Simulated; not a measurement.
# Lu6N10, r2SCAN: a self-consistent calculation at fixed positions

Program: an electronic-structure code (development build), plane waves with its own PAW datasets. The cell is a known structure type with other elements put in, at an estimated volume. It was generated, and needn't be a real material.

## Input

Lengths are in Å, energies in eV and positions fractional. Keys for the starting density, mixing and convergence are left out.

```yaml
crystal:
  lattice:
    - [3.174306, 0.0, 0.0]
    - [1.587153, -3.922963, 0.0]
    - [0.0, 0.0, -16.189738]
  atoms:
    - { symbol: Lu, position: [0.29644, 0.40712, 0.89682] }
    - { symbol: Lu, position: [0.70356, 0.59288, 0.39682] }
    - { symbol: Lu, position: [0.70356, 0.59288, 0.10318] }
    - { symbol: Lu, position: [0.29644, 0.40712, 0.60318] }
    - { symbol: Lu, position: [0.01064, 0.97872, 0.75] }
    - { symbol: Lu, position: [0.98936, 0.02128, 0.25] }
    - { symbol: "N", position: [0.0985, 0.803, 0.4922] }
    - { symbol: "N", position: [0.9015, 0.197, 0.9922] }
    - { symbol: "N", position: [0.9015, 0.197, 0.5078] }
    - { symbol: "N", position: [0.0985, 0.803, 0.0078] }
    - { symbol: "N", position: [0.5745, 0.851, 0.8554] }
    - { symbol: "N", position: [0.4255, 0.149, 0.3554] }
    - { symbol: "N", position: [0.4255, 0.149, 0.1446] }
    - { symbol: "N", position: [0.5745, 0.851, 0.6446] }
    - { symbol: "N", position: [0.2955, 0.409, 0.75] }
    - { symbol: "N", position: [0.7045, 0.591, 0.25] }
kpoints:
  mp_grid: { grid: [6, 5, 2], shift: [0.0, 0.0, 0.0] }
magnetization:
  spin_polarized: false
scf:
  occupations: { method: gaussian, width: 0.019 }
  lower_state_search: "off"
hamiltonian:
  pseudopotentials: { kind: paw }
  xc: r2scan
basis:
  ecutwfc: 500
```

## Result

- Free energy: -92317.8852 eV per cell, -5769.8678 eV per atom (its zero depends on the PAW datasets)
- Energy extrapolated to zero smearing: -92317.8828 eV per cell
- Valence electrons: 200
- k-points at the start of the run: 32
- Spin: not polarised

Electrons near each atom are the smooth valence density's integral over a sphere (radii in Å: Lu 1.40, N 1.02). The spheres may overlap, only waves up to 11 Å⁻¹ are summed, and the values aren't ionic charges.

| Atom | Electrons |
|---|---|
| Lu 1 | 23.09 |
| Lu 2 | 23.09 |
| Lu 3 | 23.09 |
| Lu 4 | 23.09 |
| Lu 5 | 23.23 |
| Lu 6 | 23.23 |
| N 7 | 4.78 |
| N 8 | 4.78 |
| N 9 | 4.78 |
| N 10 | 4.78 |
| N 11 | 4.76 |
| N 12 | 4.76 |
| N 13 | 4.76 |
| N 14 | 4.76 |
| N 15 | 4.83 |
| N 16 | 4.83 |

Long-wave Fourier components of the smooth valence density, as its integral over the cell times exp(-iG·r), in electrons:

| h k l | d, Å | Re | Im |
|---|---|---|---|
| 0 0 2 | 8.095 | -16.9 | 0.00 |
| 0 0 4 | 4.047 | -18.4 | 0.00 |
| 0 1 0 | 3.923 | -18.6 | 0.00 |
| 0 1 1 | 3.813 | 15.2 | 0.00 |
| 0 1 -1 | 3.813 | -15.2 | 0.00 |
| 0 1 2 | 3.530 | -45.0 | 0.00 |
| 0 1 -2 | 3.530 | -45.0 | 0.00 |
| 0 1 3 | 3.173 | 34.4 | 0.00 |
| 0 1 -3 | 3.173 | -34.4 | 0.00 |
| 1 0 0 | 2.943 | 10.8 | 0.00 |
| 1 1 0 | 2.943 | 10.8 | 0.00 |
| 1 0 1 | 2.895 | 42.7 | 0.00 |
| 1 0 -1 | 2.895 | -42.7 | 0.00 |
| 1 1 1 | 2.895 | -42.7 | 0.00 |

This state isn't known to be the ground state.
